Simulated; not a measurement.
# Cu4Fe4Se8, a composed functional: a self-consistent calculation at fixed positions

Program: an electronic-structure code (development build), plane waves with its own PAW datasets. The cell is disordered. It was generated, and needn't be a real material.

## Input

Lengths are in Å, energies in eV and positions fractional. Keys for the starting density, mixing and convergence are left out.

```yaml
crystal:
  lattice:
    - [6.42657, 0.609345, -0.5529]
    - [0.411591, 7.52543, -0.743145]
    - [1.670237, -1.037873, 7.395651]
  atoms:
    - { symbol: Cu, position: [0.992099, 0.598634, 0.927577] }
    - { symbol: Cu, position: [0.583397, 0.576073, 0.817465] }
    - { symbol: Cu, position: [0.904255, 0.049705, 0.817424] }
    - { symbol: Cu, position: [0.213045, 0.174145, 0.040378] }
    - { symbol: Fe, position: [0.972368, 0.763788, 0.485141] }
    - { symbol: Fe, position: [0.598189, 0.926667, 0.061209] }
    - { symbol: Fe, position: [0.510124, 0.834111, 0.599449] }
    - { symbol: Fe, position: [0.292924, 0.703554, 0.163641] }
    - { symbol: Se, position: [0.942461, 0.998571, 0.240452] }
    - { symbol: Se, position: [0.583381, 0.332757, 0.04106] }
    - { symbol: Se, position: [0.908251, 0.397897, 0.517017] }
    - { symbol: Se, position: [0.272119, 0.517364, 0.596447] }
    - { symbol: Se, position: [0.704054, 0.632007, 0.246521] }
    - { symbol: Se, position: [0.586593, 0.263273, 0.364705] }
    - { symbol: Se, position: [0.285504, 0.052341, 0.404785] }
    - { symbol: Se, position: [0.500795, 0.214253, 0.702723] }
kpoints:
  mp_grid: { grid: [3, 3, 3], shift: [0.0, 0.5, 0.5] }
magnetization:
  spin_polarized: false
scf:
  occupations: { method: cold, width: 0.0236 }
  lower_state_search: "off"
hamiltonian:
  pseudopotentials: { kind: paw }
  xc: { exchange: { rpw86: 0.19, rpbe: 0.81 }, correlation: pbe }
basis:
  ecutwfc: 420
```

## Result

- Free energy: -88322.1152 eV per cell, -5520.1322 eV per atom (its zero depends on the PAW datasets)
- Energy extrapolated to zero smearing: -88322.1153 eV per cell
- Valence electrons: 268
- k-points at the start of the run: 14
- Spin: not polarised

Electrons near each atom are the smooth valence density's integral over a sphere (radii in Å: Cu 1.40, Fe 1.40, Se 1.40). The spheres may overlap, only waves up to 11 Å⁻¹ are summed, and the values aren't ionic charges.

| Atom | Electrons |
|---|---|
| Cu 1 | 17.99 |
| Cu 2 | 18.11 |
| Cu 3 | 17.99 |
| Cu 4 | 17.98 |
| Fe 5 | 14.98 |
| Fe 6 | 14.98 |
| Fe 7 | 14.93 |
| Fe 8 | 14.98 |
| Se 9 | 14.79 |
| Se 10 | 14.87 |
| Se 11 | 14.74 |
| Se 12 | 14.78 |
| Se 13 | 14.76 |
| Se 14 | 14.90 |
| Se 15 | 14.79 |
| Se 16 | 14.83 |

Long-wave Fourier components of the smooth valence density, as its integral over the cell times exp(-iG·r), in electrons:

| h k l | d, Å | Re | Im |
|---|---|---|---|
| 0 0 1 | 7.372 | 5.32 | -3.41 |
| 0 1 0 | 7.260 | -0.34 | 3.14 |
| 1 0 0 | 6.316 | -17.9 | 13.6 |
| 0 1 -1 | 5.938 | -1.39 | 16.7 |
| 1 1 0 | 5.282 | 3.42 | 6.76 |
| 1 0 1 | 5.231 | -8.13 | 2.37 |
| 0 1 1 | 4.643 | 7.97 | -22.3 |
| 1 0 -1 | 4.455 | 3.47 | 10.6 |
| 1 1 -1 | 4.380 | 12.9 | 1.00 |
| 1 -1 0 | 4.375 | 13.3 | -21.6 |
| 1 -1 1 | 4.275 | 0.28 | 6.29 |
| 1 1 1 | 4.213 | -8.37 | -4.35 |
| 0 0 2 | 3.686 | 17.4 | -6.49 |
| 0 1 -2 | 3.663 | -20.6 | -8.93 |

This state isn't known to be the ground state.
